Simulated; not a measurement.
# Ba2O6NaOs, PBE: a self-consistent calculation at fixed positions

Program: an electronic-structure code (development build), plane waves with its own PAW datasets. The cell is a slab in vacuum. It was generated, and needn't be a real material.

## Input

Lengths are in Å, energies in eV and positions fractional. Keys for the starting density, mixing and convergence are left out.

```yaml
crystal:
  lattice:
    - [6.038402, 0.0, 0.0]
    - [3.067912, -4.976706, 0.0]
    - [0.0, 0.0, 18.41527232]
  atoms:
    - { symbol: Ba, position: [0.542681, 0.505702, 0.59468377] }
    - { symbol: Ba, position: [0.879916, 0.86841, 0.46408846] }
    - { symbol: O, position: [0.065116, 0.483416, 0.59014971] }
    - { symbol: O, position: [0.378825, 0.344861, 0.47359267] }
    - { symbol: O, position: [0.365404, 0.890659, 0.47181733] }
    - { symbol: O, position: [0.069816, 0.01815, 0.58678371] }
    - { symbol: O, position: [0.526322, 0.01999, 0.59105895] }
    - { symbol: O, position: [0.910576, 0.344952, 0.47305548] }
    - { symbol: Na, position: [0.539481, 0.543015, 0.40531623] }
    - { symbol: Os, position: [0.210477, 0.184399, 0.534883] }
kpoints:
  mp_grid: { grid: [4, 4, 1], shift: [0.0, 0.0, 0.0] }
magnetization:
  spin_polarized: false
scf:
  occupations: { method: fermi_dirac }
hamiltonian:
  pseudopotentials: { kind: paw }
  xc: pbe
basis:
  ecutwfc: 420
```

## Result

- Free energy: -28177.0137 eV per cell, -2817.7014 eV per atom (its zero depends on the PAW datasets)
- Energy extrapolated to zero smearing: -28176.9180 eV per cell
- Valence electrons: 81
- k-points at the start of the run: 10
- Spin: not polarised

Electrons near each atom are the smooth valence density's integral over a sphere (radii in Å: Ba 1.40, O 0.95, Na 1.40, Os 1.40). The spheres may overlap, only waves up to 11 Å⁻¹ are summed, and the values aren't ionic charges.

| Atom | Electrons |
|---|---|
| Ba 1 | 7.32 |
| Ba 2 | 7.33 |
| O 3 | 5.68 |
| O 4 | 5.62 |
| O 5 | 5.71 |
| O 6 | 5.66 |
| O 7 | 5.61 |
| O 8 | 5.67 |
| Na 9 | 8.49 |
| Os 10 | 16.06 |

Long-wave Fourier components of the smooth valence density, as the integral over the cell of the density times exp(-iG·r), in electrons:

| h k l | d, Å | Re | Im |
|---|---|---|---|
| 0 0 1 | 18.415 | -73.0 | 8.32 |
| 0 0 2 | 9.208 | 52.2 | -12.7 |
| 0 0 3 | 6.138 | -26.4 | 11.4 |
| 1 1 0 | 5.185 | -4.37 | -12.3 |
| 1 0 0 | 5.140 | -4.37 | -12.9 |
| 1 1 1 | 4.991 | 5.86 | 5.67 |
| 1 1 -1 | 4.991 | 4.56 | 16.8 |
| 0 1 0 | 4.977 | -0.91 | -12.0 |
| 1 0 1 | 4.951 | 7.51 | 15.9 |
| 1 0 -1 | 4.951 | -1.77 | 9.21 |
| 0 1 1 | 4.804 | 4.12 | 15.9 |
| 0 1 -1 | 4.804 | -4.75 | 7.70 |
| 0 0 4 | 4.604 | 3.96 | -5.32 |
| 1 1 2 | 4.518 | -8.57 | 1.26 |

This state isn't known to be the ground state.
